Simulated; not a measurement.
# Ga2Nb, a composed functional: a self-consistent calculation at fixed positions

Program: an electronic-structure code (development build), plane waves with its own PAW datasets. The cell is a known structure type with other elements put in, at an estimated volume. It was generated, and needn't be a real material.

## Input

Lengths are in Å, energies in eV and positions fractional. Keys for the starting density, mixing and convergence are left out.

```yaml
crystal:
  lattice:
    - [1.86644103, 3.23276428, 0.0]
    - [-1.86644103, 3.23276428, 0.0]
    - [0.0, 0.0, 3.99899669]
  atoms:
    - { symbol: Ga, position: [0.3333, 0.3334, 0.5] }
    - { symbol: Ga, position: [0.6666, 0.6667, 0.5] }
    - { symbol: Nb, position: [0.0, 0.0, 0.0] }
kpoints:
  mp_grid: { grid: [6, 6, 5], shift: [0.0, 0.0, 0.0] }
magnetization:
  spin_polarized: false
scf:
  occupations: { method: fermi_dirac, width: 0.1439 }
  lower_state_search: "off"
hamiltonian:
  pseudopotentials: { kind: paw }
  xc: { exchange: pbe, correlation: pbe }
basis:
  ecutwfc: 420
```

## Result

- Free energy: -12117.0562 eV per cell, -4039.0187 eV per atom (its zero depends on the PAW datasets)
- Energy extrapolated to zero smearing: -12116.9934 eV per cell
- Valence electrons: 39
- k-points at the start of the run: 39
- Spin: not polarised

Electrons near each atom are the smooth valence density's integral over a sphere (radii in Å: Ga 1.40, Nb 1.40). The spheres may overlap, only waves up to 11 Å⁻¹ are summed, and the values aren't ionic charges.

| Atom | Electrons |
|---|---|
| Ga 1 | 12.96 |
| Ga 2 | 12.96 |
| Nb 3 | 11.14 |

Long-wave Fourier components of the smooth valence density, as its integral over the cell times exp(-iG·r), in electrons:

| h k l | d, Å | Re | Im |
|---|---|---|---|
| 0 0 1 | 3.999 | -12.0 | 0.00 |
| 0 1 0 | 3.233 | -2.20 | 0.00 |
| 1 0 0 | 3.233 | -2.20 | 0.00 |
| 1 1 0 | 3.233 | -2.19 | 0.00 |
| 0 1 1 | 2.514 | 13.5 | 0.00 |
| 0 1 -1 | 2.514 | 13.5 | 0.00 |
| 1 0 1 | 2.514 | 13.5 | 0.00 |
| 1 0 -1 | 2.514 | 13.5 | 0.00 |
| 1 1 1 | 2.514 | 13.5 | 0.00 |
| 1 1 -1 | 2.514 | 13.5 | 0.00 |
| 0 0 2 | 2.000 | 17.5 | 0.00 |
| 1 -1 0 | 1.866 | 16.2 | 0.01 |
| 1 2 0 | 1.866 | 16.2 | 0.00 |
| 2 1 0 | 1.866 | 16.2 | 0.00 |

This state isn't known to be the ground state.
